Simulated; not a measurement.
# CH3, r2SCAN: a self-consistent calculation at fixed positions

Program: an electronic-structure code (development build), plane waves with its own PAW datasets. The system is an isolated atom, molecule or cluster in a periodic box.

## Input

Lengths are in Å, energies in eV and positions fractional. Keys for the starting density, mixing and convergence are left out.

```yaml
crystal:
  lattice:
    - [11.373468, 0.0, 0.0]
    - [0.0, 11.229334, 0.0]
    - [0.0, 0.0, 10.889153]
  atoms:
    - { symbol: C, position: [0.477008957, 0.513504188, 0.473418654], spin: 1.0 }
    - { symbol: H, position: [0.564468486, 0.500589351, 0.493025921] }
    - { symbol: H, position: [0.435531514, 0.570246105, 0.537427993] }
    - { symbol: H, position: [0.437003105, 0.429753895, 0.462572007] }
kpoints:
  mp_grid: { grid: [1, 1, 1], shift: [0.0, 0.0, 0.0] }
magnetization:
  spin_polarized: true
scf:
  occupations: { method: fermi_dirac }
hamiltonian:
  pseudopotentials: { kind: paw }
  xc: r2scan
basis:
  ecutwfc: 500
```

## Result

- Free energy: -298.0809 eV per cell, -74.5202 eV per atom (its zero depends on the PAW datasets)
- Energy extrapolated to zero smearing: -298.0809 eV per cell
- Valence electrons: 7
- k-points at the start of the run: 1
- Spin: collinear
- Total spin moment of the cell: about 1.0 μB

Electrons near each atom are the smooth valence density's integral over a sphere (radii in Å: C 1.06, H 0.66). The spheres may overlap, only waves up to 11 Å⁻¹ are summed, and the values aren't ionic charges. The spin moments are the program's own, from other spheres that don't overlap.

| Atom | Electrons | Spin moment, μB |
|---|---|---|
| C 1 | 4.34 | 0.16 |
| H 2 | 0.96 | 0.00 |
| H 3 | 0.91 | 0.00 |
| H 4 | 0.92 | 0.00 |

Long-wave Fourier components of the smooth valence density, as its integral over the cell times exp(-iG·r), in electrons:

| h k l | d, Å | Re | Im |
|---|---|---|---|
| 1 0 0 | 11.373 | -6.50 | -0.93 |
| 0 1 0 | 11.229 | -6.56 | 0.36 |
| 0 0 1 | 10.889 | -6.61 | -0.73 |
| 1 1 0 | 7.991 | 6.14 | 0.50 |
| 1 -1 0 | 7.991 | 6.05 | 1.17 |
| 1 0 1 | 7.865 | 6.06 | 1.56 |
| 1 0 -1 | 7.865 | 6.22 | 0.18 |
| 0 1 1 | 7.817 | 6.10 | 0.36 |
| 0 1 -1 | 7.817 | 6.31 | -1.03 |
| 1 1 1 | 6.442 | -5.64 | -1.07 |
| 1 1 -1 | 6.442 | -5.98 | 0.14 |
| 1 -1 1 | 6.442 | -5.73 | -1.80 |
| 1 -1 -1 | 6.442 | -5.70 | -0.39 |
| 2 0 0 | 5.687 | 5.17 | 1.60 |

This state isn't known to be the ground state.
